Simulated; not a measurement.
# ScTl2, a composed functional: a self-consistent calculation at fixed positions

Program: an electronic-structure code (development build), plane waves with its own PAW datasets. The cell is a known structure type with other elements put in, at an estimated volume. It was generated, and needn't be a real material.

## Input

Lengths are in Å, energies in eV and positions fractional. Keys for the starting density, mixing and convergence are left out.

```yaml
crystal:
  lattice:
    - [4.832132, 0.0, 0.0]
    - [-2.416066, 4.184753, 0.0]
    - [0.0, 0.0, 3.602223]
  atoms:
    - { symbol: Sc, position: [0.0, 0.0, 0.0] }
    - { symbol: Tl, position: [0.3333, 0.6667, 0.5] }
    - { symbol: Tl, position: [0.6666, 0.3333, 0.5] }
kpoints:
  mp_grid: { grid: [3, 3, 3], shift: [0, 0, 0] }
magnetization:
  spin_polarized: false
scf:
  occupations: { method: cold, width: 0.1063 }
hamiltonian:
  pseudopotentials: { kind: paw }
  xc: { preset: r2scan0, exx: 0.39 }
basis:
  ecutwfc: 500
```

## Result

The hybrid ran on the mesh above. Its free energy and density were then corrected to a 4×4×5 mesh, by adding the change that an r2SCAN run showed between the two meshes.

- Free energy: -25048.4702 eV per cell, -8349.4901 eV per atom (its zero depends on the PAW datasets)
- Valence electrons: 37
- k-points at the start of the run: 8
- Spin: not polarised

Electrons near each atom are the smooth valence density's integral over a sphere (radii in Å: Sc 1.40, Tl 1.40). The spheres may overlap, only waves up to 11 Å⁻¹ are summed, and the values aren't ionic charges.

| Atom | Electrons |
|---|---|
| Sc 1 | 9.18 |
| Tl 2 | 11.48 |
| Tl 3 | 11.48 |

Long-wave Fourier components of the smooth valence density, as its integral over the cell times exp(-iG·r), in electrons:

| h k l | d, Å | Re | Im |
|---|---|---|---|
| 0 1 0 | 4.185 | -1.41 | 0.00 |
| 1 0 0 | 4.185 | -1.41 | 0.00 |
| 1 -1 0 | 4.185 | -1.41 | 0.00 |
| 0 0 1 | 3.602 | -9.45 | 0.00 |
| 0 1 1 | 2.730 | 11.8 | 0.00 |
| 0 1 -1 | 2.730 | 11.8 | 0.00 |
| 1 0 1 | 2.730 | 11.8 | 0.00 |
| 1 0 -1 | 2.730 | 11.8 | 0.00 |
| 1 -1 1 | 2.730 | 11.8 | 0.00 |
| 1 -1 -1 | 2.730 | 11.8 | 0.00 |
| 1 1 0 | 2.416 | 15.6 | 0.00 |
| 1 -2 0 | 2.416 | 15.6 | 0.00 |
| 2 -1 0 | 2.416 | 15.6 | 0.01 |
| 0 2 0 | 2.092 | 0.24 | 0.00 |

This state isn't known to be the ground state.
